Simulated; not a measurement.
# GdB2Ru3, PBE: a self-consistent calculation at fixed positions

Program: an electronic-structure code (development build), plane waves with its own PAW datasets. The cell is a slab in vacuum. It was generated, and needn't be a real material.

## Input

Lengths are in Å, energies in eV and positions fractional. Keys for the starting density, mixing and convergence are left out.

```yaml
crystal:
  lattice:
    - [2.996218, 0.0, 0.0]
    - [-0.071309, 5.569716, 0.0]
    - [0.0, 0.0, 20.23321631]
  atoms:
    - { symbol: Gd, position: [0.009901, 0.577698, 0.57989872] }
    - { symbol: B, position: [0.005822, 0.065921, 0.49691527] }
    - { symbol: B, position: [0.001165, 0.564734, 0.42010128] }
    - { symbol: Ru, position: [0.503847, 0.092248, 0.57162479] }
    - { symbol: Ru, position: [0.488806, 0.307764, 0.4509846] }
    - { symbol: Ru, position: [0.538536, 0.836153, 0.45630845] }
kpoints:
  mp_grid: { grid: [6, 3, 1], shift: [0.0, 0.5, 0.0] }
magnetization:
  spin_polarized: false
scf:
  occupations: { method: fermi_dirac }
  lower_state_search: "off"
hamiltonian:
  pseudopotentials: { kind: paw }
  xc: pbe
efield:
  axis: 3
  dipole_correction: true
basis:
  ecutwfc: 420
```

## Result

- Free energy: -27270.5322 eV per cell, -4545.0887 eV per atom (its zero depends on the PAW datasets)
- Energy extrapolated to zero smearing: -27270.0719 eV per cell
- Valence electrons: 72
- k-points at the start of the run: 10
- Spin: not polarised

Electrons near each atom are the smooth valence density's integral over a sphere (radii in Å: Gd 1.40, B 1.15, Ru 1.40). The spheres may overlap, only waves up to 11 Å⁻¹ are summed, and the values aren't ionic charges.

| Atom | Electrons |
|---|---|
| Gd 1 | 15.92 |
| B 2 | 3.26 |
| B 3 | 2.72 |
| Ru 4 | 15.18 |
| Ru 5 | 15.31 |
| Ru 6 | 15.34 |

Long-wave Fourier components of the smooth valence density, as its integral over the cell times exp(-iG·r), in electrons:

| h k l | d, Å | Re | Im |
|---|---|---|---|
| 0 0 1 | 20.233 | -65.6 | 4.82 |
| 0 0 2 | 10.117 | 48.3 | -7.00 |
| 0 0 3 | 6.744 | -25.4 | 5.20 |
| 0 1 0 | 5.570 | 0.54 | -1.63 |
| 0 1 1 | 5.370 | -1.52 | 0.92 |
| 0 1 -1 | 5.370 | -0.88 | 2.38 |
| 0 0 4 | 5.058 | 2.79 | 0.28 |
| 0 1 2 | 4.879 | 3.35 | -0.47 |
| 0 1 -2 | 4.879 | 2.38 | -2.84 |
| 0 1 3 | 4.295 | -5.16 | 0.33 |
| 0 1 -3 | 4.295 | -4.40 | 2.71 |
| 0 0 5 | 4.047 | 14.7 | -7.78 |
| 0 1 4 | 3.744 | 6.04 | -0.38 |
| 0 1 -4 | 3.744 | 6.07 | -1.83 |

This state isn't known to be the ground state.
